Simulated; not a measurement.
# Ba2Au2Sb2, PBE +U: a self-consistent calculation at fixed positions

Program: an electronic-structure code (development build), plane waves with its own PAW datasets. The cell is strained, with displaced atoms. It was generated, and needn't be a real material.

## Input

Lengths are in Å, energies in eV and positions fractional. Keys for the starting density, mixing and convergence are left out.

```yaml
crystal:
  lattice:
    - [2.354829, 4.1102, -0.00934]
    - [-2.3348, 4.098636, -0.039395]
    - [0.058942, -0.055179, 9.295693]
  atoms:
    - { symbol: Ba, position: [0.001882, 0.997472, 0.000284] }
    - { symbol: Ba, position: [0.992794, 0.995592, 0.495729] }
    - { symbol: Au, position: [0.334203, 0.334234, 0.251586] }
    - { symbol: Au, position: [0.666326, 0.664377, 0.748436] }
    - { symbol: Sb, position: [0.336998, 0.331317, 0.748742] }
    - { symbol: Sb, position: [0.663698, 0.672657, 0.247942] }
kpoints:
  mp_grid: { grid: [5, 5, 2], shift: [0.5, 0.5, 0.5] }
magnetization:
  spin_polarized: false
scf:
  occupations: { method: methfessel_paxton, width: 0.1948 }
  lower_state_search: "off"
hamiltonian:
  pseudopotentials: { kind: paw }
  xc: pbe
  hubbard:
    projectors: all-electron-ortho-atomic
    sites: [{ species: Au, l: d, u_eff: 6.26 }]
basis:
  ecutwfc: 420
```

## Result

- Free energy: -51171.1598 eV per cell, -8528.5266 eV per atom (its zero depends on the PAW datasets)
- Energy extrapolated to zero smearing: -51171.1612 eV per cell
- Valence electrons: 88
- k-points at the start of the run: 25
- Spin: not polarised

Electrons near each atom are the smooth valence density's integral over a sphere (radii in Å: Ba 1.40, Au 1.40, Sb 1.40). The spheres may overlap, only waves up to 11 Å⁻¹ are summed, and the values aren't ionic charges.

| Atom | Electrons |
|---|---|
| Ba 1 | 7.36 |
| Ba 2 | 7.37 |
| Au 3 | 17.98 |
| Au 4 | 17.97 |
| Sb 5 | 13.24 |
| Sb 6 | 13.25 |

Eigenvalues of the Hubbard occupation matrices (for one spin):

- Au 3 5d: 0.98 0.98 0.98 0.99 0.99
- Au 4 5d: 0.98 0.98 0.98 0.99 0.99

Long-wave Fourier components of the smooth valence density, as the integral over the cell of the density times exp(-iG·r), in electrons:

| h k l | d, Å | Re | Im |
|---|---|---|---|
| 0 0 1 | 9.295 | -0.28 | -0.24 |
| 0 0 2 | 4.647 | -42.3 | -0.18 |
| 1 1 0 | 4.104 | -14.7 | 0.54 |
| 1 0 0 | 4.080 | -15.5 | 0.23 |
| 0 1 0 | 4.063 | -14.7 | 0.30 |
| 1 1 -1 | 3.771 | -5.94 | -0.72 |
| 0 1 -1 | 3.746 | 5.50 | 0.61 |
| 1 0 1 | 3.744 | -5.84 | -0.22 |
| 1 1 1 | 3.738 | 6.16 | -0.33 |
| 1 0 -1 | 3.729 | 6.07 | 0.05 |
| 0 1 1 | 3.700 | -5.26 | -0.33 |
| 0 0 3 | 3.098 | 0.60 | -0.32 |
| 1 1 -2 | 3.095 | 28.7 | -0.19 |
| 0 1 -2 | 3.085 | 27.6 | -0.26 |

This state isn't known to be the ground state.
